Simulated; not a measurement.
# ErSnPd2, ωPBEh: a self-consistent calculation at fixed positions

Program: an electronic-structure code (development build), plane waves with its own PAW datasets. The cell matches entry 1524550 of the Crystallography Open Database, at 1.000 times its volume per atom.

## Input

Lengths are in Å, energies in eV and positions fractional. Keys for the starting density, mixing and convergence are left out.

```yaml
crystal:
  lattice:
    - [0.0, 3.34209, 3.34209]
    - [3.34209, 0.0, 3.34209]
    - [3.34209, 3.34209, 0.0]
  atoms:
    - { symbol: Er, position: [0.0, 0.0, 0.0] }
    - { symbol: Sn, position: [0.5, 0.5, 0.5] }
    - { symbol: Pd, position: [0.25, 0.25, 0.25] }
    - { symbol: Pd, position: [0.75, 0.75, 0.75] }
kpoints:
  mp_grid: { grid: [3, 3, 3], shift: [0, 0, 0] }
magnetization:
  spin_polarized: false
scf:
  occupations: { method: gaussian, width: 0.026 }
hamiltonian:
  pseudopotentials: { kind: paw }
  xc: wpbeh
basis:
  ecutwfc: 420
```

## Result

The hybrid ran on the mesh above. Its free energy and density were then corrected to a 5×5×5 mesh, by adding the change that a PBE run showed between the two meshes.

- Free energy: -32050.2720 eV per cell, -8012.5680 eV per atom (its zero depends on the PAW datasets)
- Valence electrons: 72
- Spin: not polarised

Electrons near each atom are the smooth valence density's integral over a sphere (radii in Å: Er 1.40, Sn 1.40, Pd 1.40). The spheres may overlap, only waves up to 11 Å⁻¹ are summed, and the values aren't ionic charges.

| Atom | Electrons |
|---|---|
| Er 1 | 20.19 |
| Sn 2 | 12.30 |
| Pd 3 | 17.38 |
| Pd 4 | 17.38 |

Long-wave Fourier components of the smooth valence density, as its integral over the cell times exp(-iG·r), in electrons:

| h k l | d, Å | Re | Im |
|---|---|---|---|
| 1 1 1 | 3.859 | 6.96 | 0.00 |
| 0 0 1 | 3.859 | 6.96 | 0.00 |
| 0 1 0 | 3.859 | 6.96 | 0.00 |
| 1 0 0 | 3.859 | 6.96 | 0.00 |
| 0 1 1 | 3.342 | -0.86 | 0.00 |
| 1 0 1 | 3.342 | -0.86 | 0.00 |
| 1 1 0 | 3.342 | -0.82 | 0.00 |
| 0 1 -1 | 2.363 | 37.1 | 0.00 |
| 1 0 -1 | 2.363 | 37.1 | 0.00 |
| 1 1 2 | 2.363 | 37.1 | 0.00 |
| 1 2 1 | 2.363 | 37.1 | 0.00 |
| 1 -1 0 | 2.363 | 37.1 | 0.00 |
| 2 1 1 | 2.363 | 37.1 | 0.00 |
| 0 1 2 | 2.015 | 5.17 | 0.00 |

This state isn't known to be the ground state.
